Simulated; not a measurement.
# P8Tm4, PBE: a self-consistent calculation at fixed positions

Program: an electronic-structure code (development build), plane waves with its own PAW datasets. The cell is disordered. It was generated, and needn't be a real material.

## Input

Lengths are in Å, energies in eV and positions fractional. Keys for the starting density, mixing and convergence are left out.

```yaml
crystal:
  lattice:
    - [5.615773, 0.695536, -0.252811]
    - [-0.916248, 5.610284, -0.602805]
    - [-0.091308, -0.033347, 6.785913]
  atoms:
    - { symbol: P, position: [0.766107, 0.149753, 0.766594] }
    - { symbol: P, position: [0.730457, 0.802989, 0.576133] }
    - { symbol: P, position: [0.008208, 0.807697, 0.170137] }
    - { symbol: P, position: [0.915356, 0.491951, 0.679902] }
    - { symbol: P, position: [0.12816, 0.795757, 0.845545] }
    - { symbol: P, position: [0.108608, 0.758184, 0.503938] }
    - { symbol: P, position: [0.438919, 0.668611, 0.350401] }
    - { symbol: P, position: [0.14578, 0.472708, 0.003674] }
    - { symbol: Tm, position: [0.626156, 0.545567, 0.990487] }
    - { symbol: Tm, position: [0.288525, 0.186409, 0.683876] }
    - { symbol: Tm, position: [0.939832, 0.270668, 0.303126] }
    - { symbol: Tm, position: [0.421287, 0.05657, 0.1318] }
kpoints:
  mp_grid: { grid: [3, 3, 3], shift: [0.0, 0.5, 0.5] }
magnetization:
  spin_polarized: false
scf:
  occupations: { method: fermi_dirac }
  lower_state_search: "off"
hamiltonian:
  pseudopotentials: { kind: paw }
  xc: pbe
basis:
  ecutwfc: 420
```

## Result

- Free energy: -57691.8835 eV per cell, -4807.6570 eV per atom (its zero depends on the PAW datasets)
- Energy extrapolated to zero smearing: -57691.2703 eV per cell
- Valence electrons: 132
- k-points at the start of the run: 14
- Spin: not polarised

Electrons near each atom are the smooth valence density's integral over a sphere (radii in Å: P 1.39, Tm 1.40). The spheres may overlap, only waves up to 11 Å⁻¹ are summed, and the values aren't ionic charges.

| Atom | Electrons |
|---|---|
| P 1 | 4.76 |
| P 2 | 5.00 |
| P 3 | 4.90 |
| P 4 | 5.28 |
| P 5 | 5.10 |
| P 6 | 5.19 |
| P 7 | 4.72 |
| P 8 | 4.96 |
| Tm 9 | 21.14 |
| Tm 10 | 21.10 |
| Tm 11 | 21.03 |
| Tm 12 | 21.05 |

Long-wave Fourier components of the smooth valence density, as its integral over the cell times exp(-iG·r), in electrons:

| h k l | d, Å | Re | Im |
|---|---|---|---|
| 0 0 1 | 6.734 | 16.8 | -8.67 |
| 0 1 0 | 5.678 | 1.58 | -26.2 |
| 1 0 0 | 5.650 | -6.76 | -7.66 |
| 0 1 -1 | 4.598 | -5.88 | 13.5 |
| 1 0 -1 | 4.468 | -35.9 | 13.4 |
| 1 0 1 | 4.201 | -14.2 | 2.85 |
| 0 1 1 | 4.122 | -12.0 | 4.58 |
| 1 -1 0 | 4.088 | 4.42 | -17.9 |
| 1 1 0 | 3.927 | -19.7 | -32.4 |
| 1 1 -1 | 3.584 | 17.1 | 0.47 |
| 1 -1 1 | 3.549 | 18.5 | 7.26 |
| 1 -1 -1 | 3.443 | -11.9 | -42.4 |
| 0 0 2 | 3.367 | -9.82 | -17.7 |
| 1 1 1 | 3.228 | -11.7 | -14.8 |

This state isn't known to be the ground state.
